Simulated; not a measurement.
# F3KCo, PBE: a self-consistent calculation at fixed positions

Program: an electronic-structure code (development build), plane waves with its own PAW datasets. The cell is a known structure type with other elements put in, then strained and with its atoms displaced. It was generated, and needn't be a real material.

## Input

Lengths are in Å, energies in eV and positions fractional. Keys for the starting density, mixing and convergence are left out.

```yaml
crystal:
  lattice:
    - [4.369743, -0.001891, 0.022412]
    - [-0.001891, 4.208896, 0.029722]
    - [0.022412, 0.029722, 4.194613]
  atoms:
    - { symbol: F, position: [0.541489, 0.969628, 0.980864] }
    - { symbol: F, position: [0.994821, 0.560425, 0.98359] }
    - { symbol: F, position: [0.055839, 0.986781, 0.49182] }
    - { symbol: K, position: [0.501499, 0.506513, 0.566344] }
    - { symbol: Co, position: [0.989243, 0.029382, 0.972874] }
kpoints:
  mp_grid: { grid: [4, 4, 4], shift: [0.5, 0.0, 0.5] }
magnetization:
  spin_polarized: true
scf:
  occupations: { method: gaussian, width: 0.0507 }
hamiltonian:
  pseudopotentials: { kind: paw }
  xc: pbe
basis:
  ecutwfc: 420
```

## Result

- Free energy: -9091.1191 eV per cell, -1818.2238 eV per atom (its zero depends on the PAW datasets)
- Energy extrapolated to zero smearing: -9091.1191 eV per cell
- Valence electrons: 47
- k-points at the start of the run: 32
- Spin: collinear
- Total spin moment of the cell: about 3.0 μB

Electrons near each atom are the smooth valence density's integral over a sphere (radii in Å: F 0.96, K 1.40, Co 1.39). The spheres may overlap, only waves up to 11 Å⁻¹ are summed, and the values aren't ionic charges. The spin moments are the program's own, from other spheres that don't overlap.

| Atom | Electrons | Spin moment, μB |
|---|---|---|
| F 1 | 6.69 | 0.08 |
| F 2 | 6.70 | 0.07 |
| F 3 | 6.68 | 0.08 |
| K 4 | 7.81 | 0.00 |
| Co 5 | 16.22 | 2.51 |

Long-wave Fourier components of the smooth valence density, as its integral over the cell times exp(-iG·r), in electrons:

| h k l | d, Å | Re | Im |
|---|---|---|---|
| 1 0 0 | 4.370 | 13.8 | 0.69 |
| 0 1 0 | 4.209 | 14.0 | 1.75 |
| 0 0 1 | 4.194 | 14.2 | 6.07 |
| 1 0 1 | 3.042 | 11.5 | 4.03 |
| 1 -1 0 | 3.033 | 12.1 | 1.15 |
| 1 1 0 | 3.030 | 12.0 | -0.88 |
| 1 0 -1 | 3.010 | 12.3 | 4.59 |
| 0 1 1 | 2.992 | 11.4 | 0.06 |
| 0 1 -1 | 2.950 | 11.3 | 0.30 |
| 1 1 1 | 2.477 | -6.83 | 4.45 |
| 1 -1 -1 | 2.461 | -5.55 | 2.56 |
| 1 -1 1 | 2.454 | -6.86 | 7.14 |
| 1 1 -1 | 2.436 | -6.72 | -0.08 |
| 2 0 0 | 2.185 | 25.1 | -3.39 |

This state isn't known to be the ground state.
